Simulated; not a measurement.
# Ni2F4, PBE +U with spin-orbit coupling: a self-consistent calculation at fixed positions

Program: an electronic-structure code (development build), plane waves with its own PAW datasets. The cell is a known structure type with other elements put in, at an estimated volume. It was generated, and needn't be a real material.

## Input

Lengths are in Å, energies in eV and positions fractional. Keys for the starting density, mixing and convergence are left out.

```yaml
crystal:
  lattice:
    - [4.60368247, 0.0, 0.0]
    - [0.0, 4.60368247, 0.0]
    - [0.0, 0.0, 3.02623839]
  atoms:
    - { symbol: Ni, position: [0.0, 0.0, 0.0] }
    - { symbol: Ni, position: [0.5, 0.5, 0.5] }
    - { symbol: F, position: [0.304, 0.304, 0.0] }
    - { symbol: F, position: [0.696, 0.696, 0.0] }
    - { symbol: F, position: [0.804, 0.196, 0.5] }
    - { symbol: F, position: [0.196, 0.804, 0.5] }
kpoints:
  mp_grid: { grid: [4, 4, 6], shift: [0.5, 0.5, 0.0] }
magnetization:
  noncollinear: true
  spin_orbit: true
scf:
  occupations: { method: fermi_dirac, width: 0.0351 }
hamiltonian:
  pseudopotentials: { kind: paw_fr }
  xc: pbe
  hubbard:
    projectors: all-electron-ortho-atomic
    sites: [{ species: Ni, l: d, u_eff: 4.74 }]
basis:
  ecutwfc: 420
```

## Result

- Free energy: -14908.2634 eV per cell, -2484.7106 eV per atom (its zero depends on the PAW datasets)
- Energy extrapolated to zero smearing: -14908.2634 eV per cell
- Valence electrons: 64
- k-points at the start of the run: 12
- Spin: spinor wavefunctions, with every site's spin moment under 0.01 μB

Electrons near each atom are the smooth valence density's integral over a sphere (radii in Å: Ni 1.38, F 0.96). The spheres may overlap, only waves up to 11 Å⁻¹ are summed, and the values aren't ionic charges.

| Atom | Electrons |
|---|---|
| Ni 1 | 17.81 |
| Ni 2 | 17.81 |
| F 3 | 6.74 |
| F 4 | 6.74 |
| F 5 | 6.74 |
| F 6 | 6.74 |

Eigenvalues of the Hubbard occupation matrices (spin and orbital together):

- Ni 1 3d: 0.16 0.16 0.99 0.99 1.00 1.00 1.00 1.00 1.00 1.00
- Ni 2 3d: 0.16 0.16 0.99 0.99 1.00 1.00 1.00 1.00 1.00 1.00

Long-wave Fourier components of the smooth valence density, as its integral over the cell times exp(-iG·r), in electrons:

| h k l | d, Å | Re | Im |
|---|---|---|---|
| 1 1 0 | 3.255 | 30.2 | 0.00 |
| 1 -1 0 | 3.255 | 30.2 | 0.00 |
| 0 1 1 | 2.529 | 18.1 | 0.00 |
| 0 1 -1 | 2.529 | 18.1 | 0.00 |
| 1 0 1 | 2.529 | 18.1 | 0.00 |
| 1 0 -1 | 2.529 | 18.1 | 0.00 |
| 0 2 0 | 2.302 | 9.11 | 0.00 |
| 2 0 0 | 2.302 | 9.11 | 0.00 |
| 1 1 1 | 2.216 | -15.7 | 0.00 |
| 1 1 -1 | 2.216 | -15.7 | 0.00 |
| 1 -1 1 | 2.216 | 15.7 | 0.00 |
| 1 -1 -1 | 2.216 | 15.7 | 0.00 |
| 1 2 0 | 2.059 | 9.76 | 0.00 |
| 1 -2 0 | 2.059 | -9.76 | 0.00 |

A later search on this cell and these settings reached a state 504 meV per atom lower, so the state above isn't the ground state.
